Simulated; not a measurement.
# Pr2Pb6Al2, PBE: a self-consistent calculation at fixed positions

Program: an electronic-structure code (development build), plane waves with its own PAW datasets. The cell is a known structure type with other elements put in, at an estimated volume. It was generated, and needn't be a real material.

## Input

Lengths are in Å, energies in eV and positions fractional. Keys for the starting density, mixing and convergence are left out.

```yaml
crystal:
  lattice:
    - [3.402254, 1.964295, 5.531117]
    - [-3.402254, 1.964295, 5.531117]
    - [0.0, -3.928578, 5.531117]
  atoms:
    - { symbol: Pr, position: [0.25, 0.25, 0.25] }
    - { symbol: Pr, position: [0.75, 0.75, 0.75] }
    - { symbol: Pb, position: [0.7887, 0.7113, 0.25] }
    - { symbol: Pb, position: [0.25, 0.7887, 0.7113] }
    - { symbol: Pb, position: [0.7113, 0.25, 0.7887] }
    - { symbol: Pb, position: [0.2113, 0.2887, 0.75] }
    - { symbol: Pb, position: [0.75, 0.2113, 0.2887] }
    - { symbol: Pb, position: [0.2887, 0.75, 0.2113] }
    - { symbol: Al, position: [0.0, 0.0, 0.0] }
    - { symbol: Al, position: [0.5, 0.5, 0.5] }
kpoints:
  mp_grid: { grid: [3, 3, 3], shift: [0.0, 0.0, 0.0] }
magnetization:
  spin_polarized: false
scf:
  occupations: { method: fermi_dirac, width: 0.0533 }
  lower_state_search: "off"
hamiltonian:
  pseudopotentials: { kind: paw }
  xc: pbe
basis:
  ecutwfc: 420
```

## Result

- Free energy: -86372.4429 eV per cell, -8637.2443 eV per atom (its zero depends on the PAW datasets)
- Energy extrapolated to zero smearing: -86372.3492 eV per cell
- Valence electrons: 116
- k-points at the start of the run: 6
- Spin: not polarised

Electrons near each atom are the smooth valence density's integral over a sphere (radii in Å: Pr 1.40, Pb 1.40, Al 1.40). The spheres may overlap, only waves up to 11 Å⁻¹ are summed, and the values aren't ionic charges.

| Atom | Electrons |
|---|---|
| Pr 1 | 10.52 |
| Pr 2 | 10.52 |
| Pb 3 | 12.43 |
| Pb 4 | 12.43 |
| Pb 5 | 12.43 |
| Pb 6 | 12.43 |
| Pb 7 | 12.43 |
| Pb 8 | 12.43 |
| Al 9 | 3.24 |
| Al 10 | 3.24 |

Long-wave Fourier components of the smooth valence density, as its integral over the cell times exp(-iG·r), in electrons:

| h k l | d, Å | Re | Im |
|---|---|---|---|
| 1 1 0 | 4.804 | 5.39 | 0.00 |
| 0 1 1 | 4.804 | 5.39 | 0.00 |
| 1 0 1 | 4.804 | 5.39 | 0.00 |
| 0 1 -1 | 3.402 | -3.07 | 0.00 |
| 1 0 -1 | 3.402 | -3.07 | 0.00 |
| 1 -1 0 | 3.402 | -3.07 | 0.00 |
| 1 2 1 | 3.392 | -1.12 | 0.00 |
| 2 1 1 | 3.392 | -1.12 | 0.00 |
| 1 1 2 | 3.392 | -1.12 | 0.00 |
| 1 2 0 | 2.898 | 13.7 | 0.00 |
| 0 2 1 | 2.898 | -13.7 | 0.00 |
| 2 1 0 | 2.898 | -13.7 | 0.00 |
| 0 1 2 | 2.898 | 13.7 | 0.00 |
| 1 0 2 | 2.898 | -13.7 | 0.00 |

This state isn't known to be the ground state.
